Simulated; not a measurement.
# Si2O4, PBEsol: a self-consistent calculation at fixed positions

Program: an electronic-structure code (development build), plane waves with its own PAW datasets. The cell is a known structure type with other elements put in, then strained and with its atoms displaced. It was generated, and needn't be a real material.

## Input

Lengths are in Å, energies in eV and positions fractional. Keys for the starting density, mixing and convergence are left out.

```yaml
crystal:
  lattice:
    - [4.223927, -0.000387, -0.010977]
    - [-0.000387, 4.205434, -0.030504]
    - [-0.007146, -0.019856, 2.737145]
  atoms:
    - { symbol: Si, position: [0.001621, 0.002679, 0.00758] }
    - { symbol: Si, position: [0.518061, 0.526966, 0.478706] }
    - { symbol: O, position: [0.30545, 0.294407, 0.03648] }
    - { symbol: O, position: [0.209969, 0.794582, 0.505236] }
    - { symbol: O, position: [0.696027, 0.700017, 0.981788] }
    - { symbol: O, position: [0.805922, 0.19752, 0.509947] }
kpoints:
  mp_grid: { grid: [4, 4, 7], shift: [0.0, 0.0, 0.0] }
magnetization:
  spin_polarized: false
scf:
  occupations: { method: tetrahedron }
  lower_state_search: "off"
hamiltonian:
  pseudopotentials: { kind: paw }
  xc: pbesol
basis:
  ecutwfc: 420
```

## Result

- Free energy: -3492.2443 eV per cell, -582.0407 eV per atom (its zero depends on the PAW datasets)
- Valence electrons: 32
- k-points at the start of the run: 58
- Spin: not polarised

Electrons near each atom are the smooth valence density's integral over a sphere (radii in Å: Si 1.40, O 0.95). The spheres may overlap, only waves up to 11 Å⁻¹ are summed, and the values aren't ionic charges.

| Atom | Electrons |
|---|---|
| Si 1 | 5.90 |
| Si 2 | 6.30 |
| O 3 | 5.88 |
| O 4 | 5.93 |
| O 5 | 5.99 |
| O 6 | 5.91 |

Long-wave Fourier components of the smooth valence density, as its integral over the cell times exp(-iG·r), in electrons:

| h k l | d, Å | Re | Im |
|---|---|---|---|
| 1 0 0 | 4.224 | -0.42 | -0.04 |
| 0 1 0 | 4.205 | 0.10 | 0.22 |
| 1 -1 0 | 2.980 | 3.27 | 0.43 |
| 1 1 0 | 2.980 | 3.39 | -0.56 |
| 0 0 1 | 2.737 | -0.12 | -0.22 |
| 0 1 -1 | 2.309 | -2.60 | -0.32 |
| 1 0 -1 | 2.302 | -2.71 | -0.10 |
| 1 0 1 | 2.291 | -5.25 | 0.47 |
| 0 1 1 | 2.279 | -4.77 | 0.16 |
| 2 0 0 | 2.112 | -10.1 | 0.53 |
| 0 2 0 | 2.103 | -10.4 | -0.57 |
| 1 1 -1 | 2.030 | -11.9 | -0.51 |
| 1 -1 1 | 2.023 | 11.1 | -1.16 |
| 1 -1 -1 | 2.009 | 11.3 | 0.09 |

This state isn't known to be the ground state.
